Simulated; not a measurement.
# O8Cd4Sn2, r2SCAN: a self-consistent calculation at fixed positions

Program: an electronic-structure code (development build), plane waves with its own PAW datasets. The cell is disordered. It was generated, and needn't be a real material.

## Input

Lengths are in Å, energies in eV and positions fractional. Keys for the starting density, mixing and convergence are left out.

```yaml
crystal:
  lattice:
    - [5.426541, -1.270437, 1.2395]
    - [-0.250849, 6.242858, -0.577931]
    - [-0.180916, 0.520635, 5.468757]
  atoms:
    - { symbol: O, position: [0.869169, 0.075714, 0.88398] }
    - { symbol: O, position: [0.364304, 0.171229, 0.160663] }
    - { symbol: O, position: [0.537345, 0.293569, 0.404671] }
    - { symbol: O, position: [0.650019, 0.594835, 0.902891] }
    - { symbol: Cd, position: [0.155381, 0.754996, 0.375075] }
    - { symbol: Cd, position: [0.143094, 0.859072, 0.882339] }
    - { symbol: Cd, position: [0.632666, 0.690584, 0.314619] }
    - { symbol: Cd, position: [0.309981, 0.334191, 0.789436] }
    - { symbol: Sn, position: [0.88437, 0.40746, 0.072627] }
    - { symbol: Sn, position: [0.840899, 0.126578, 0.473434] }
    - { symbol: O, position: [0.87499, 0.496881, 0.668287] }
    - { symbol: O, position: [0.561258, 0.093299, 0.84321] }
    - { symbol: O, position: [0.485337, 0.738004, 0.730017] }
    - { symbol: O, position: [0.820413, 0.794212, 0.659033] }
kpoints:
  mp_grid: { grid: [4, 3, 4], shift: [0.0, 0.0, 0.5] }
magnetization:
  spin_polarized: false
scf:
  occupations: { method: gaussian, width: 0.214 }
  lower_state_search: "off"
hamiltonian:
  pseudopotentials: { kind: paw }
  xc: r2scan
basis:
  ecutwfc: 500
```

## Result

- Free energy: -49672.2738 eV per cell, -3548.0196 eV per atom (its zero depends on the PAW datasets)
- Energy extrapolated to zero smearing: -49672.1836 eV per cell
- Valence electrons: 156
- k-points at the start of the run: 24
- Spin: not polarised

Electrons near each atom are the smooth valence density's integral over a sphere (radii in Å: O 0.95, Cd 1.40, Sn 1.40). The spheres may overlap, only waves up to 11 Å⁻¹ are summed, and the values aren't ionic charges.

| Atom | Electrons |
|---|---|
| O 1 | 5.52 |
| O 2 | 5.38 |
| O 3 | 5.51 |
| O 4 | 5.52 |
| Cd 5 | 18.76 |
| Cd 6 | 18.76 |
| Cd 7 | 18.77 |
| Cd 8 | 18.67 |
| Sn 9 | 12.25 |
| Sn 10 | 12.17 |
| O 11 | 5.53 |
| O 12 | 5.47 |
| O 13 | 5.48 |
| O 14 | 5.57 |

Long-wave Fourier components of the smooth valence density, as the integral over the cell of the density times exp(-iG·r), in electrons:

| h k l | d, Å | Re | Im |
|---|---|---|---|
| 0 1 0 | 6.016 | -3.57 | 15.8 |
| 0 0 1 | 5.415 | 0.65 | 11.8 |
| 1 0 0 | 5.401 | 4.41 | 1.84 |
| 1 -1 0 | 4.744 | 6.39 | -15.9 |
| 1 0 1 | 4.201 | 15.7 | -8.16 |
| 0 1 1 | 4.134 | 12.3 | -6.02 |
| 0 1 -1 | 3.924 | -12.9 | -17.0 |
| 1 -1 1 | 3.779 | -1.79 | -0.55 |
| 1 1 0 | 3.549 | 11.6 | 0.12 |
| 1 0 -1 | 3.533 | -9.38 | -12.2 |
| 1 -1 -1 | 3.389 | 2.04 | -21.7 |
| 1 1 1 | 3.186 | -20.8 | -13.0 |
| 1 -2 0 | 3.017 | -19.9 | 1.79 |
| 0 2 0 | 3.008 | -33.5 | 4.79 |

This state isn't known to be the ground state.
